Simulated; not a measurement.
# Rh2Ti6B, PBE: a self-consistent calculation at fixed positions

Program: an electronic-structure code (development build), plane waves with its own PAW datasets. The cell is a known structure type with other elements put in, then strained and with its atoms displaced. It was generated, and needn't be a real material.

## Input

Lengths are in Å, energies in eV and positions fractional. Keys for the starting density, mixing and convergence are left out.

```yaml
crystal:
  lattice:
    - [3.358115, 5.86639, 0.02379]
    - [-3.370989, 5.873822, -0.013661]
    - [0.018378, 0.00287, 3.304859]
  atoms:
    - { symbol: Rh, position: [0.327034, 0.338068, 0.4998] }
    - { symbol: Rh, position: [0.695903, 0.667, 0.501307] }
    - { symbol: Ti, position: [0.610895, 0.390006, 0.004005] }
    - { symbol: Ti, position: [0.39191, 0.99927, 0.00513] }
    - { symbol: Ti, position: [0.005118, 0.595737, 0.991496] }
    - { symbol: Ti, position: [0.24601, 0.772608, 0.49056] }
    - { symbol: Ti, position: [0.763989, 0.997609, 0.522208] }
    - { symbol: Ti, position: [0.013079, 0.232777, 0.502352] }
    - { symbol: B, position: [0.004694, 0.005999, 0.98325] }
kpoints:
  mp_grid: { grid: [3, 3, 5], shift: [0.5, 0.5, 0.5] }
magnetization:
  spin_polarized: false
scf:
  occupations: { method: fermi_dirac }
  lower_state_search: "off"
hamiltonian:
  pseudopotentials: { kind: paw }
  xc: pbe
basis:
  ecutwfc: 420
```

## Result

- Free energy: -27963.2062 eV per cell, -3107.0229 eV per atom (its zero depends on the PAW datasets)
- Energy extrapolated to zero smearing: -27962.9897 eV per cell
- Valence electrons: 109
- k-points at the start of the run: 23
- Spin: not polarised

Electrons near each atom are the smooth valence density's integral over a sphere (radii in Å: Rh 1.40, Ti 1.40, B 1.15). The spheres may overlap, only waves up to 11 Å⁻¹ are summed, and the values aren't ionic charges.

| Atom | Electrons |
|---|---|
| Rh 1 | 16.54 |
| Rh 2 | 16.56 |
| Ti 3 | 10.95 |
| Ti 4 | 11.06 |
| Ti 5 | 11.16 |
| Ti 6 | 11.18 |
| Ti 7 | 11.20 |
| Ti 8 | 11.31 |
| B 9 | 2.97 |

Long-wave Fourier components of the smooth valence density, as its integral over the cell times exp(-iG·r), in electrons:

| h k l | d, Å | Re | Im |
|---|---|---|---|
| 1 1 0 | 5.870 | -9.50 | -0.37 |
| 0 1 0 | 5.843 | -5.96 | -0.45 |
| 1 0 0 | 5.832 | -3.54 | -0.31 |
| 1 2 0 | 3.386 | 9.97 | -5.75 |
| 2 1 0 | 3.380 | 4.61 | -0.56 |
| 1 -1 0 | 3.364 | 7.94 | -4.03 |
| 0 0 1 | 3.305 | -21.5 | 1.00 |
| 2 2 0 | 2.935 | -1.78 | 0.08 |
| 0 2 0 | 2.922 | -4.21 | 1.29 |
| 2 0 0 | 2.916 | -9.95 | 1.20 |
| 1 0 1 | 2.888 | -3.65 | 0.90 |
| 0 1 -1 | 2.888 | -1.18 | -1.39 |
| 1 1 1 | 2.882 | 0.29 | -1.09 |
| 1 1 -1 | 2.878 | 2.71 | -0.03 |

This state isn't known to be the ground state.
